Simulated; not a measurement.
# Sn2As4Zn2, PBE with spin-orbit coupling: a self-consistent calculation at fixed positions

Program: an electronic-structure code (development build), plane waves with its own PAW datasets. The cell is strained, with displaced atoms. It was generated, and needn't be a real material.

## Input

Lengths are in Å, energies in eV and positions fractional. Keys for the starting density, mixing and convergence are left out.

```yaml
crystal:
  lattice:
    - [-0.103587, 5.913431, 0.090166]
    - [5.826667, -0.103587, -0.076985]
    - [2.938526, 2.814757, -5.918272]
  atoms:
    - { symbol: Sn, position: [0.516057, 0.497073, 0.010541] }
    - { symbol: Sn, position: [0.240772, 0.768324, 0.507904] }
    - { symbol: As, position: [0.358997, 0.351127, 0.769154] }
    - { symbol: As, position: [0.623389, 0.096376, 0.277299] }
    - { symbol: As, position: [0.886473, 0.893284, 0.751975] }
    - { symbol: As, position: [0.07924, 0.624736, 0.265228] }
    - { symbol: Zn, position: [0.990369, 0.996493, 0.014437] }
    - { symbol: Zn, position: [0.743033, 0.242188, 0.510499] }
kpoints:
  mp_grid: { grid: [4, 4, 3], shift: [0.5, 0.5, 0.0] }
magnetization:
  noncollinear: true
  spin_orbit: true
scf:
  occupations: { method: gaussian, width: 0.072 }
hamiltonian:
  pseudopotentials: { kind: paw_fr }
  xc: pbe
basis:
  ecutwfc: 420
```

## Result

- Free energy: -38116.8832 eV per cell, -4764.6104 eV per atom (its zero depends on the PAW datasets)
- Energy extrapolated to zero smearing: -38116.8832 eV per cell
- Valence electrons: 112
- k-points at the start of the run: 24
- Spin: spinor wavefunctions, with every site's spin moment under 0.01 μB

Electrons near each atom are the smooth valence density's integral over a sphere (radii in Å: Sn 1.40, As 1.40, Zn 1.40). The spheres may overlap, only waves up to 11 Å⁻¹ are summed, and the values aren't ionic charges.

| Atom | Electrons |
|---|---|
| Sn 1 | 12.26 |
| Sn 2 | 12.41 |
| As 3 | 14.11 |
| As 4 | 14.27 |
| As 5 | 14.23 |
| As 6 | 14.09 |
| Zn 7 | 11.41 |
| Zn 8 | 11.35 |

Long-wave Fourier components of the smooth valence density, as its integral over the cell times exp(-iG·r), in electrons:

| h k l | d, Å | Re | Im |
|---|---|---|---|
| 0 0 1 | 5.921 | -1.81 | -0.29 |
| 1 0 0 | 5.351 | 3.11 | 2.22 |
| 0 1 1 | 5.279 | -0.12 | -0.49 |
| 1 0 1 | 5.225 | 2.87 | -0.23 |
| 0 1 0 | 5.173 | 4.88 | 0.18 |
| 1 -1 0 | 4.221 | 0.70 | -3.98 |
| 1 1 1 | 4.077 | 0.06 | 2.55 |
| 1 -1 -1 | 3.503 | 41.8 | -40.2 |
| 1 -1 1 | 3.374 | 38.6 | 40.7 |
| 1 1 0 | 3.362 | 29.8 | 42.5 |
| 1 1 2 | 3.354 | 32.5 | -47.3 |
| 1 0 -1 | 3.329 | -3.79 | 0.24 |
| 0 1 2 | 3.307 | 0.62 | -0.44 |
| 1 0 2 | 3.238 | -2.47 | -2.08 |

This state isn't known to be the ground state.
